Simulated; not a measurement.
# K3Zr2Na, PBE: a self-consistent calculation at fixed positions

Program: an electronic-structure code (development build), plane waves with its own PAW datasets. The cell is a crystal's, with a point defect. It was generated, and needn't be a real material.

## Input

Lengths are in Å, energies in eV and positions fractional. Keys for the starting density, mixing and convergence are left out.

```yaml
crystal:
  lattice:
    - [3.219808, 5.531431, 0.022081]
    - [3.195693, -5.517494, 0.017295]
    - [-0.041524, -0.002917, -6.71375]
  atoms:
    - { symbol: K, position: [0.664612, 0.305875, 0.7528] }
    - { symbol: K, position: [0.306607, 0.680263, 0.218707] }
    - { symbol: Zr, position: [0.411003, 0.654536, 0.714841] }
    - { symbol: Zr, position: [0.685255, 0.344013, 0.243852] }
    - { symbol: Na, position: [0.976066, 0.986831, 0.967472] }
    - { symbol: K, position: [0.031664, 0.059615, 0.480887] }
kpoints:
  mp_grid: { grid: [3, 3, 3], shift: [0.0, 0.0, 0.5] }
magnetization:
  spin_polarized: false
scf:
  occupations: { method: fermi_dirac }
  lower_state_search: "off"
hamiltonian:
  pseudopotentials: { kind: paw }
  xc: pbe
basis:
  ecutwfc: 420
```

## Result

- Free energy: -14459.0324 eV per cell, -2409.8387 eV per atom (its zero depends on the PAW datasets)
- Energy extrapolated to zero smearing: -14458.8213 eV per cell
- Valence electrons: 60
- k-points at the start of the run: 14
- Spin: not polarised

Electrons near each atom are the smooth valence density's integral over a sphere (radii in Å: K 1.40, Zr 1.40, Na 1.40). The spheres may overlap, only waves up to 11 Å⁻¹ are summed, and the values aren't ionic charges.

| Atom | Electrons |
|---|---|
| K 1 | 7.90 |
| K 2 | 7.89 |
| Zr 3 | 9.78 |
| Zr 4 | 9.77 |
| Na 5 | 8.25 |
| K 6 | 7.86 |

Long-wave Fourier components of the smooth valence density, as its integral over the cell times exp(-iG·r), in electrons:

| h k l | d, Å | Re | Im |
|---|---|---|---|
| 0 0 1 | 6.713 | 0.23 | 0.66 |
| 1 0 0 | 5.558 | -2.99 | 2.90 |
| 0 1 0 | 5.537 | -1.45 | -2.27 |
| 1 -1 0 | 5.524 | 0.75 | 2.86 |
| 1 0 -1 | 4.305 | 2.18 | 6.30 |
| 0 1 -1 | 4.293 | 3.43 | 0.96 |
| 1 -1 -1 | 4.268 | 4.89 | -7.57 |
| 1 -1 1 | 4.264 | -5.15 | 3.98 |
| 1 0 1 | 4.258 | 1.56 | -1.27 |
| 0 1 1 | 4.250 | -0.12 | 3.56 |
| 0 0 2 | 3.357 | -11.0 | -1.10 |
| 1 1 0 | 3.208 | 33.3 | -3.52 |
| 2 -1 0 | 3.200 | 31.2 | -3.73 |
| 1 -2 0 | 3.188 | 32.4 | -0.89 |

This state isn't known to be the ground state.
